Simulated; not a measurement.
# ScAu, PBEsol: a self-consistent calculation at fixed positions

Program: an electronic-structure code (development build), plane waves with its own PAW datasets. The cell is strained, with displaced atoms. It was generated, and needn't be a real material.

## Input

Lengths are in Å, energies in eV and positions fractional. Keys for the starting density, mixing and convergence are left out.

```yaml
crystal:
  lattice:
    - [3.369854, 0.070379, -0.039487]
    - [0.070379, 3.424209, 0.026059]
    - [-0.039487, 0.026059, 3.517129]
  atoms:
    - { symbol: Sc, position: [0.509119, 0.517253, 0.48834] }
    - { symbol: Au, position: [0.016944, 0.978644, 0.004078] }
kpoints:
  mp_grid: { grid: [5, 5, 5], shift: [0.5, 0.5, 0.5] }
magnetization:
  spin_polarized: false
scf:
  occupations: { method: cold, width: 0.0557 }
  lower_state_search: "off"
hamiltonian:
  pseudopotentials: { kind: paw }
  xc: pbesol
basis:
  ecutwfc: 420
```

## Result

- Free energy: -15119.9575 eV per cell, -7559.9787 eV per atom (its zero depends on the PAW datasets)
- Energy extrapolated to zero smearing: -15119.9576 eV per cell
- Valence electrons: 30
- k-points at the start of the run: 63
- Spin: not polarised

Electrons near each atom are the smooth valence density's integral over a sphere (radii in Å: Sc 1.40, Au 1.40). The spheres may overlap, only waves up to 11 Å⁻¹ are summed, and the values aren't ionic charges.

| Atom | Electrons |
|---|---|
| Sc 1 | 9.46 |
| Au 2 | 17.88 |

Long-wave Fourier components of the smooth valence density, as its integral over the cell times exp(-iG·r), in electrons:

| h k l | d, Å | Re | Im |
|---|---|---|---|
| 0 0 1 | 3.516 | 6.17 | -0.87 |
| 0 1 0 | 3.422 | 5.99 | 2.52 |
| 1 0 0 | 3.367 | 5.95 | -0.98 |
| 0 1 1 | 2.472 | 14.7 | 0.85 |
| 1 0 -1 | 2.461 | 14.6 | -1.44 |
| 1 1 0 | 2.452 | 14.5 | -0.59 |
| 0 1 -1 | 2.433 | 14.2 | 0.56 |
| 1 0 1 | 2.404 | 14.2 | -1.13 |
| 1 -1 0 | 2.351 | 13.6 | -1.88 |
| 1 1 -1 | 2.017 | 3.00 | 1.36 |
| 1 1 1 | 2.006 | 2.87 | 0.39 |
| 1 -1 -1 | 1.980 | 2.62 | -1.37 |
| 1 -1 1 | 1.931 | 2.42 | -2.20 |
| 0 0 2 | 1.758 | 8.74 | 0.20 |

This state isn't known to be the ground state.
